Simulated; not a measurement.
# N8C6Pb4Rb2F6H2, PBE: a self-consistent calculation at fixed positions

Program: an electronic-structure code (development build), plane waves with its own PAW datasets. The cell is a stack of two films. It was generated, and needn't be a real material.

## Input

Lengths are in Å, energies in eV and positions fractional. Keys for the starting density, mixing and convergence are left out.

```yaml
crystal:
  lattice:
    - [3.907771, -0.01045, 0.004429]
    - [-0.048999, 5.63979, 0.065472]
    - [0.021895, 0.223089, 19.111088]
  atoms:
    - { symbol: "N", position: [0.97947, 0.113097, 0.353179] }
    - { symbol: "N", position: [0.480704, 0.274874, 0.20002] }
    - { symbol: "N", position: [0.49212, 0.759219, 0.078314] }
    - { symbol: "N", position: [0.972071, 0.617012, 0.477562] }
    - { symbol: C, position: [0.981117, 0.307929, 0.330262] }
    - { symbol: C, position: [0.462508, 0.058334, 0.221783] }
    - { symbol: C, position: [0.457173, 0.579936, 0.058565] }
    - { symbol: C, position: [0.99031, 0.805899, 0.499766] }
    - { symbol: Pb, position: [0.50621, 0.79207, 0.355651] }
    - { symbol: Pb, position: [0.010218, 0.582795, 0.201837] }
    - { symbol: Pb, position: [0.000136, 0.075523, 0.075031] }
    - { symbol: Pb, position: [0.508367, 0.299565, 0.477456] }
    - { symbol: "N", position: [0.946481, 0.522379, 0.310244] }
    - { symbol: "N", position: [0.453359, 0.864268, 0.245162] }
    - { symbol: "N", position: [0.458893, 0.365433, 0.036095] }
    - { symbol: "N", position: [0.939662, 0.020996, 0.521298] }
    - { symbol: Rb, position: [0.903344, 0.768088, 0.750808] }
    - { symbol: Rb, position: [0.659309, 0.275768, 0.891373] }
    - { symbol: F, position: [0.128126, 0.26422, 0.771292] }
    - { symbol: F, position: [0.419136, 0.781978, 0.872449] }
    - { symbol: F, position: [0.376948, 0.086079, 0.68145] }
    - { symbol: F, position: [0.156145, 0.958711, 0.966216] }
    - { symbol: F, position: [0.358372, 0.474219, 0.680519] }
    - { symbol: F, position: [0.169185, 0.575864, 0.962176] }
    - { symbol: C, position: [0.273301, 0.27049, 0.716571] }
    - { symbol: C, position: [0.27431, 0.754615, 0.928801] }
    - { symbol: H, position: [0.516294, 0.130962, 0.636852] }
    - { symbol: H, position: [0.576405, 0.473816, 0.598628] }
kpoints:
  mp_grid: { grid: [5, 3, 1], shift: [0.5, 0.0, 0.5] }
magnetization:
  spin_polarized: false
scf:
  occupations: { method: cold, width: 0.1389 }
  lower_state_search: "off"
hamiltonian:
  pseudopotentials: { kind: paw }
  xc: pbe
basis:
  ecutwfc: 420
```

## Result

- Free energy: -63593.6497 eV per cell, -2271.2018 eV per atom (its zero depends on the PAW datasets)
- Energy extrapolated to zero smearing: -63593.6495 eV per cell
- Valence electrons: 182
- k-points at the start of the run: 8
- Spin: not polarised

Electrons near each atom are the smooth valence density's integral over a sphere (radii in Å: N 1.02, C 1.06, Pb 1.40, Rb 1.40, F 0.96, H 0.66). The spheres may overlap, only waves up to 11 Å⁻¹ are summed, and the values aren't ionic charges.

| Atom | Electrons |
|---|---|
| N 1 | 5.37 |
| N 2 | 5.14 |
| N 3 | 5.60 |
| N 4 | 5.42 |
| C 5 | 5.32 |
| C 6 | 5.29 |
| C 7 | 5.60 |
| C 8 | 5.26 |
| Pb 9 | 11.96 |
| Pb 10 | 12.02 |
| Pb 11 | 11.84 |
| Pb 12 | 11.81 |
| N 13 | 5.35 |
| N 14 | 5.53 |
| N 15 | 5.18 |
| N 16 | 5.08 |
| Rb 17 | 7.48 |
| Rb 18 | 7.48 |
| F 19 | 7.08 |
| F 20 | 7.01 |
| F 21 | 7.00 |
| F 22 | 6.81 |
| F 23 | 6.85 |
| F 24 | 6.99 |
| C 25 | 6.34 |
| C 26 | 6.19 |
| H 27 | 0.79 |
| H 28 | 0.54 |

Long-wave Fourier components of the smooth valence density, as its integral over the cell times exp(-iG·r), in electrons:

| h k l | d, Å | Re | Im |
|---|---|---|---|
| 0 0 1 | 19.107 | 10.5 | -13.9 |
| 0 0 2 | 9.554 | -0.27 | 7.98 |
| 0 0 3 | 6.369 | 7.95 | -9.80 |
| 0 1 0 | 5.638 | -1.42 | 0.59 |
| 0 1 1 | 5.442 | 12.5 | 9.71 |
| 0 1 -1 | 5.374 | -8.56 | 6.15 |
| 0 1 2 | 4.906 | -6.21 | -0.41 |
| 0 1 -2 | 4.807 | 17.2 | -0.77 |
| 0 0 4 | 4.777 | 20.5 | 13.1 |
| 0 1 3 | 4.271 | -6.45 | -1.85 |
| 0 1 -3 | 4.174 | 15.1 | 9.04 |
| 1 0 0 | 3.908 | -3.65 | -22.5 |
| 1 0 1 | 3.830 | 15.7 | -17.4 |
| 1 0 -1 | 3.826 | -9.48 | -9.76 |

This state isn't known to be the ground state.
